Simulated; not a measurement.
# Yb2Se2, PBE: a self-consistent calculation at fixed positions

Program: an electronic-structure code (development build), plane waves with its own PAW datasets. The cell matches entry 1010894 of the Crystallography Open Database, at 1.002 times its volume per atom.

## Input

Lengths are in Å, energies in eV and positions fractional. Keys for the starting density, mixing and convergence are left out.

```yaml
crystal:
  lattice:
    - [0.0, 5.87119148, 5.87119148]
    - [2.93559574, 0.0, 2.93559574]
    - [2.93559574, 2.93559574, 0.0]
  atoms:
    - { symbol: Yb, position: [0.0, 0.0, 0.0] }
    - { symbol: Yb, position: [0.5, 0.0, 0.0] }
    - { symbol: Se, position: [0.25, 0.5, 0.5] }
    - { symbol: Se, position: [0.75, 0.5, 0.5] }
kpoints:
  mp_grid: { grid: [3, 5, 5], shift: [0.5, 0.0, 0.0] }
magnetization:
  spin_polarized: true
scf:
  occupations: { method: fermi_dirac }
hamiltonian:
  pseudopotentials: { kind: paw }
  xc: pbe
basis:
  ecutwfc: 420
```

## Result

- Free energy: -38535.9858 eV per cell, -9633.9965 eV per atom (its zero depends on the PAW datasets)
- Energy extrapolated to zero smearing: -38535.9279 eV per cell
- Valence electrons: 80
- k-points at the start of the run: 24
- Spin: collinear, with every site's spin moment under 0.01 μB

Electrons near each atom are the smooth valence density's integral over a sphere (radii in Å: Yb 1.40, Se 1.40). The spheres may overlap, only waves up to 11 Å⁻¹ are summed, and the values aren't ionic charges.

| Atom | Electrons |
|---|---|
| Yb 1 | 22.09 |
| Yb 2 | 22.09 |
| Se 3 | 15.17 |
| Se 4 | 15.17 |

Long-wave Fourier components of the smooth valence density, as its integral over the cell times exp(-iG·r), in electrons:

| h k l | d, Å | Re | Im |
|---|---|---|---|
| 0 1 0 | 3.390 | 11.6 | 0.00 |
| 2 0 0 | 3.390 | 11.6 | 0.00 |
| 0 0 1 | 3.390 | 11.6 | 0.00 |
| 2 1 1 | 3.390 | 11.6 | 0.00 |
| 0 1 1 | 2.936 | 54.1 | 0.00 |
| 2 0 1 | 2.936 | 54.1 | 0.00 |
| 2 1 0 | 2.936 | 54.1 | 0.00 |
| 0 1 -1 | 2.076 | 41.0 | 0.00 |
| 2 0 -1 | 2.076 | 41.0 | 0.00 |
| 2 1 2 | 2.076 | 40.9 | 0.00 |
| 2 2 1 | 2.076 | 40.9 | 0.00 |
| 2 -1 0 | 2.076 | 41.0 | 0.00 |
| 4 1 1 | 2.076 | 41.0 | 0.00 |
| 0 2 1 | 1.770 | 7.15 | 0.00 |

This state isn't known to be the ground state.
